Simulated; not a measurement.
# O6W, PBE: a self-consistent calculation at fixed positions

Program: an electronic-structure code (development build), plane waves with its own PAW datasets. The system is an isolated atom, molecule or cluster in a periodic box.

## Input

Lengths are in Å, energies in eV and positions fractional. Keys for the starting density, mixing and convergence are left out.

```yaml
crystal:
  lattice:
    - [12.915342, 0.0, 0.0]
    - [0.0, 12.915342, 0.0]
    - [0.0, 0.0, 12.915342]
  atoms:
    - { symbol: O, position: [0.406806473, 0.392909193, 0.5] }
    - { symbol: O, position: [0.5, 0.5, 0.639572086] }
    - { symbol: W, position: [0.5, 0.5, 0.5], spin: 1 }
    - { symbol: O, position: [0.607090807, 0.406806473, 0.5] }
    - { symbol: O, position: [0.593193527, 0.607090807, 0.5] }
    - { symbol: O, position: [0.392909193, 0.593193527, 0.5] }
    - { symbol: O, position: [0.5, 0.5, 0.360427914] }
kpoints:
  mp_grid: { grid: [1, 1, 1], shift: [0.0, 0.0, 0.0] }
magnetization:
  spin_polarized: true
scf:
  occupations: { method: gaussian, width: 0.0472 }
hamiltonian:
  pseudopotentials: { kind: paw }
  xc: pbe
basis:
  ecutwfc: 420
```

## Result

- Free energy: -13772.9006 eV per cell, -1967.5572 eV per atom (its zero depends on the PAW datasets)
- Energy extrapolated to zero smearing: -13772.9006 eV per cell
- Valence electrons: 50
- k-points at the start of the run: 1 (the crystal's symmetry wasn't imposed)
- Spin: collinear
- Total spin moment of the cell: about 0.0 μB

Electrons near each atom are the smooth valence density's integral over a sphere (radii in Å: O 0.95, W 1.40). The spheres may overlap, only waves up to 11 Å⁻¹ are summed, and the values aren't ionic charges. The spin moments are the program's own, from other spheres that don't overlap.

| Atom | Electrons | Spin moment, μB |
|---|---|---|
| O 1 | 5.44 | 0.82 |
| O 2 | 5.49 | 0.63 |
| W 3 | 14.79 | 0.00 |
| O 4 | 5.44 | 0.82 |
| O 5 | 5.44 | -0.82 |
| O 6 | 5.44 | -0.82 |
| O 7 | 5.49 | -0.63 |

Long-wave Fourier components of the smooth valence density, as its integral over the cell times exp(-iG·r), in electrons:

| h k l | d, Å | Re | Im |
|---|---|---|---|
| 0 0 1 | 12.915 | -44.4 | 0.00 |
| 0 1 0 | 12.915 | -44.1 | 0.00 |
| 1 0 0 | 12.915 | -44.1 | 0.00 |
| 0 1 1 | 9.133 | 38.8 | 0.00 |
| 0 1 -1 | 9.133 | 38.7 | 0.00 |
| 1 0 1 | 9.133 | 38.8 | 0.00 |
| 1 0 -1 | 9.133 | 38.8 | 0.00 |
| 1 1 0 | 9.133 | 39.4 | 0.00 |
| 1 -1 0 | 9.133 | 39.4 | 0.00 |
| 1 1 1 | 7.457 | -34.2 | 0.00 |
| 1 1 -1 | 7.457 | -34.2 | 0.00 |
| 1 -1 1 | 7.457 | -34.1 | 0.00 |
| 1 -1 -1 | 7.457 | -34.2 | 0.00 |
| 0 0 2 | 6.458 | 31.9 | 0.00 |

This state isn't known to be the ground state.
